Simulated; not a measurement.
# Ba2Sn2Ag4S8, LDA: a self-consistent calculation at fixed positions

Program: an electronic-structure code (development build), plane waves with its own PAW datasets. The cell is a slab in vacuum. It was generated, and needn't be a real material.

## Input

Lengths are in Å, energies in eV and positions fractional. Keys for the starting density, mixing and convergence are left out.

```yaml
crystal:
  lattice:
    - [6.544152, 0.0, 0.0]
    - [-2.51847, 6.102918, 0.0]
    - [0.0, 0.0, 18.495077]
  atoms:
    - { symbol: Ba, position: [0.010705, 0.923506, 0.032425] }
    - { symbol: Ba, position: [0.418113, 0.584725, 0.305263] }
    - { symbol: Sn, position: [0.727659, 0.250052, 0.157784] }
    - { symbol: Sn, position: [0.116662, 0.837352, 0.450453] }
    - { symbol: Ag, position: [0.416434, 0.615761, 0.073295] }
    - { symbol: Ag, position: [0.783436, 0.206134, 0.36734] }
    - { symbol: Ag, position: [0.048819, 0.979902, 0.259712] }
    - { symbol: Ag, position: [0.414271, 0.537622, 0.538094] }
    - { symbol: S, position: [0.072071, 0.300617, 0.176122] }
    - { symbol: S, position: [0.484679, 0.854521, 0.457903] }
    - { symbol: S, position: [0.491745, 0.125951, 0.273663] }
    - { symbol: S, position: [0.886532, 0.718661, 0.561575] }
    - { symbol: S, position: [0.694177, 0.614185, 0.137874] }
    - { symbol: S, position: [0.110602, 0.24394, 0.436107] }
    - { symbol: S, position: [0.555827, 0.086099, 0.065231] }
    - { symbol: S, position: [0.910717, 0.620514, 0.359403] }
kpoints:
  mp_grid: { grid: [3, 3, 1], shift: [0.0, 0.5, 0.0] }
magnetization:
  spin_polarized: false
scf:
  occupations: { method: fermi_dirac }
  lower_state_search: "off"
hamiltonian:
  pseudopotentials: { kind: paw }
  xc: lda
basis:
  ecutwfc: 420
```

## Result

- Free energy: -60110.1498 eV per cell, -3756.8844 eV per atom (its zero depends on the PAW datasets)
- Energy extrapolated to zero smearing: -60110.0283 eV per cell
- Valence electrons: 172
- k-points at the start of the run: 5
- Spin: not polarised

Electrons near each atom are the smooth valence density's integral over a sphere (radii in Å: Ba 1.40, Sn 1.40, Ag 1.40, S 1.32). The spheres may overlap, only waves up to 11 Å⁻¹ are summed, and the values aren't ionic charges.

| Atom | Electrons |
|---|---|
| Ba 1 | 7.28 |
| Ba 2 | 7.29 |
| Sn 3 | 12.75 |
| Sn 4 | 12.38 |
| Ag 5 | 18.11 |
| Ag 6 | 18.05 |
| Ag 7 | 17.88 |
| Ag 8 | 17.84 |
| S 9 | 5.42 |
| S 10 | 5.26 |
| S 11 | 5.24 |
| S 12 | 5.06 |
| S 13 | 5.46 |
| S 14 | 5.15 |
| S 15 | 5.48 |
| S 16 | 5.35 |

Long-wave Fourier components of the smooth valence density, as its integral over the cell times exp(-iG·r), in electrons:

| h k l | d, Å | Re | Im |
|---|---|---|---|
| 0 0 1 | 18.495 | -24.2 | -87.3 |
| 0 0 2 | 9.248 | 19.7 | -9.07 |
| 0 0 3 | 6.165 | -7.56 | -19.1 |
| 0 1 0 | 6.103 | -0.35 | 6.01 |
| 1 0 0 | 6.049 | -1.67 | 0.39 |
| 0 1 1 | 5.795 | -11.6 | -19.7 |
| 0 1 -1 | 5.795 | 17.8 | 10.5 |
| 1 0 1 | 5.750 | 0.39 | -3.66 |
| 1 0 -1 | 5.750 | -21.0 | 17.2 |
| 1 -1 0 | 5.463 | 11.1 | 13.9 |
| 1 -1 1 | 5.239 | 2.10 | 7.52 |
| 1 -1 -1 | 5.239 | -1.65 | -1.54 |
| 0 1 2 | 5.094 | -10.8 | 50.0 |
| 0 1 -2 | 5.094 | -29.5 | 5.59 |

This state isn't known to be the ground state.
